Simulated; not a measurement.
# V2F6, PBE +U: a self-consistent calculation at fixed positions

Program: an electronic-structure code (development build), plane waves with its own PAW datasets. The cell is a known structure type with other elements put in, at an estimated volume. It was generated, and needn't be a real material.

## Input

Lengths are in Å, energies in eV and positions fractional. Keys for the starting density, mixing and convergence are left out.

```yaml
crystal:
  lattice:
    - [3.84204682, 0.0, 0.0]
    - [0.0, 3.84204682, 0.0]
    - [0.0, 0.0, 7.68409365]
  symmetry: { detect: false, time_reversal: true }
  atoms:
    - { symbol: V, position: [0.0, 0.0, 0.0], spin: 2.0 }
    - { symbol: V, position: [0.0, 0.0, 0.5], spin: -2.0 }
    - { symbol: F, position: [0.5, 0.0, 0.0] }
    - { symbol: F, position: [0.5, 0.0, 0.5] }
    - { symbol: F, position: [0.0, 0.5, 0.0] }
    - { symbol: F, position: [0.0, 0.5, 0.5] }
    - { symbol: F, position: [0.0, 0.0, 0.25] }
    - { symbol: F, position: [0.0, 0.0, 0.75] }
kpoints:
  mp_grid: { grid: [5, 5, 3], shift: [0.5, 0.5, 0.0] }
magnetization:
  spin_polarized: true
scf:
  occupations: { method: gaussian, width: 0.0426 }
hamiltonian:
  pseudopotentials: { kind: paw }
  xc: pbe
  hubbard:
    projectors: all-electron-ortho-atomic
    sites: [{ species: V, l: d, u_eff: 5.4 }]
basis:
  ecutwfc: 420
```

## Result

- Free energy: -10675.7785 eV per cell, -1334.4723 eV per atom (its zero depends on the PAW datasets)
- Energy extrapolated to zero smearing: -10675.7785 eV per cell
- Valence electrons: 68
- k-points at the start of the run: 38
- Spin: collinear
- Total spin moment of the cell: about 0.0 μB

Electrons near each atom are the smooth valence density's integral over a sphere (radii in Å: V 1.40, F 0.96). The spheres may overlap, only waves up to 11 Å⁻¹ are summed, and the values aren't ionic charges. The spin moments are the program's own, from other spheres that don't overlap.

| Atom | Electrons | Spin moment, μB |
|---|---|---|
| V 1 | 12.92 | 1.53 |
| V 2 | 12.92 | -1.53 |
| F 3 | 6.80 | 0.01 |
| F 4 | 6.80 | -0.01 |
| F 5 | 6.79 | 0.01 |
| F 6 | 6.79 | -0.01 |
| F 7 | 6.79 | 0.00 |
| F 8 | 6.79 | 0.00 |

Long-wave Fourier components of the smooth valence density, as the integral over the cell of the density times exp(-iG·r), in electrons:

| h k l | d, Å | Re | Im |
|---|---|---|---|
| 0 0 2 | 3.842 | 30.8 | 0.00 |
| 0 1 0 | 3.842 | 30.8 | 0.00 |
| 1 0 0 | 3.842 | 30.8 | 0.00 |
| 0 1 1 | 3.436 | 0.06 | 0.00 |
| 0 1 -1 | 3.436 | -0.06 | 0.00 |
| 0 1 2 | 2.717 | 4.74 | 0.00 |
| 0 1 -2 | 2.717 | 4.74 | 0.00 |
| 1 0 2 | 2.717 | 4.63 | 0.00 |
| 1 0 -2 | 2.717 | 4.85 | 0.00 |
| 1 1 0 | 2.717 | 4.73 | 0.00 |
| 1 -1 0 | 2.717 | 4.73 | 0.00 |
| 1 1 1 | 2.561 | -0.07 | 0.00 |
| 1 1 -1 | 2.561 | -0.11 | 0.00 |
| 1 -1 1 | 2.561 | 0.07 | 0.00 |

This state isn't known to be the ground state.
